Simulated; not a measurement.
# Cd2, r2SCAN: a self-consistent calculation at fixed positions

Program: an electronic-structure code (development build), plane waves with its own PAW datasets. The cell is a known structure type with other elements put in, at an estimated volume. It was generated, and needn't be a real material.

## Input

Lengths are in Å, energies in eV and positions fractional. Keys for the starting density, mixing and convergence are left out.

```yaml
crystal:
  lattice:
    - [1.591182, 2.756003, 0.0]
    - [-1.591182, 2.756003, 0.0]
    - [0.0, 0.0, 5.907461]
  atoms:
    - { symbol: Cd, position: [0.33333, 0.33334, 0.25] }
    - { symbol: Cd, position: [0.66666, 0.66667, 0.75] }
kpoints:
  mp_grid: { grid: [6, 6, 3], shift: [0.0, 0.0, 0.0] }
magnetization:
  spin_polarized: false
scf:
  occupations: { method: fermi_dirac }
  lower_state_search: "off"
hamiltonian:
  pseudopotentials: { kind: paw }
  xc: r2scan
basis:
  ecutwfc: 500
```

## Result

- Free energy: -16536.1857 eV per cell, -8268.0929 eV per atom (its zero depends on the PAW datasets)
- Energy extrapolated to zero smearing: -16536.1702 eV per cell
- Valence electrons: 40
- k-points at the start of the run: 14
- Spin: not polarised

Electrons near each atom are the smooth valence density's integral over a sphere (radii in Å: Cd 1.40). The spheres may overlap, only waves up to 11 Å⁻¹ are summed, and the values aren't ionic charges.

| Atom | Electrons |
|---|---|
| Cd 1 | 18.62 |
| Cd 2 | 18.62 |

Long-wave Fourier components of the smooth valence density, as its integral over the cell times exp(-iG·r), in electrons:

| h k l | d, Å | Re | Im |
|---|---|---|---|
| 0 0 2 | 2.954 | -26.6 | 0.00 |
| 0 1 0 | 2.756 | -12.7 | 0.00 |
| 1 0 0 | 2.756 | -12.7 | 0.00 |
| 1 1 0 | 2.756 | -12.7 | 0.00 |
| 0 1 1 | 2.498 | -20.2 | 0.00 |
| 0 1 -1 | 2.498 | 20.2 | 0.00 |
| 1 0 1 | 2.498 | -20.2 | 0.00 |
| 1 0 -1 | 2.498 | 20.2 | 0.00 |
| 1 1 1 | 2.498 | 20.2 | 0.00 |
| 1 1 -1 | 2.498 | -20.2 | 0.00 |
| 0 1 2 | 2.015 | 9.36 | 0.00 |
| 0 1 -2 | 2.015 | 9.36 | 0.00 |
| 1 0 2 | 2.015 | 9.36 | 0.00 |
| 1 0 -2 | 2.015 | 9.36 | 0.00 |

This state isn't known to be the ground state.
